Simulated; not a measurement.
# SeLu, PBE: a self-consistent calculation at fixed positions

Program: an electronic-structure code (development build), plane waves with its own PAW datasets. The cell matches entry 1538176 of the Crystallography Open Database, at 1.045 times its volume per atom.

## Input

Lengths are in Å, energies in eV and positions fractional. Keys for the starting density, mixing and convergence are left out.

```yaml
crystal:
  lattice:
    - [0.0, 2.828899, 2.828899]
    - [2.828899, 0.0, 2.828899]
    - [2.828899, 2.828899, 0.0]
  atoms:
    - { symbol: Se, position: [0.5, 0.5, 0.5] }
    - { symbol: Lu, position: [0.0, 0.0, 0.0] }
kpoints:
  mp_grid: { grid: [6, 6, 6], shift: [0.0, 0.0, 0.0] }
magnetization:
  spin_polarized: false
scf:
  occupations: { method: fermi_dirac }
  lower_state_search: "off"
hamiltonian:
  pseudopotentials: { kind: paw }
  xc: pbe
basis:
  ecutwfc: 420
```

## Result

- Free energy: -20204.5756 eV per cell, -10102.2878 eV per atom (its zero depends on the PAW datasets)
- Energy extrapolated to zero smearing: -20204.5640 eV per cell
- Valence electrons: 41
- k-points at the start of the run: 16
- Spin: not polarised

Electrons near each atom are the smooth valence density's integral over a sphere (radii in Å: Se 1.40, Lu 1.40). The spheres may overlap, only waves up to 11 Å⁻¹ are summed, and the values aren't ionic charges.

| Atom | Electrons |
|---|---|
| Se 1 | 15.20 |
| Lu 2 | 22.90 |

Long-wave Fourier components of the smooth valence density, as its integral over the cell times exp(-iG·r), in electrons:

| h k l | d, Å | Re | Im |
|---|---|---|---|
| 0 0 1 | 3.267 | 6.49 | 0.00 |
| 0 1 0 | 3.267 | 6.49 | 0.00 |
| 1 0 0 | 3.267 | 6.49 | 0.00 |
| 1 1 1 | 3.267 | 6.49 | 0.00 |
| 0 1 1 | 2.829 | 27.0 | 0.00 |
| 1 0 1 | 2.829 | 27.0 | 0.00 |
| 1 1 0 | 2.829 | 27.0 | 0.00 |
| 0 1 -1 | 2.000 | 20.3 | 0.00 |
| 1 0 -1 | 2.000 | 20.3 | 0.00 |
| 1 1 2 | 2.000 | 20.3 | 0.00 |
| 1 2 1 | 2.000 | 20.3 | 0.00 |
| 1 -1 0 | 2.000 | 20.3 | 0.00 |
| 2 1 1 | 2.000 | 20.3 | 0.00 |
| 0 1 2 | 1.706 | 3.91 | 0.00 |

This state isn't known to be the ground state.
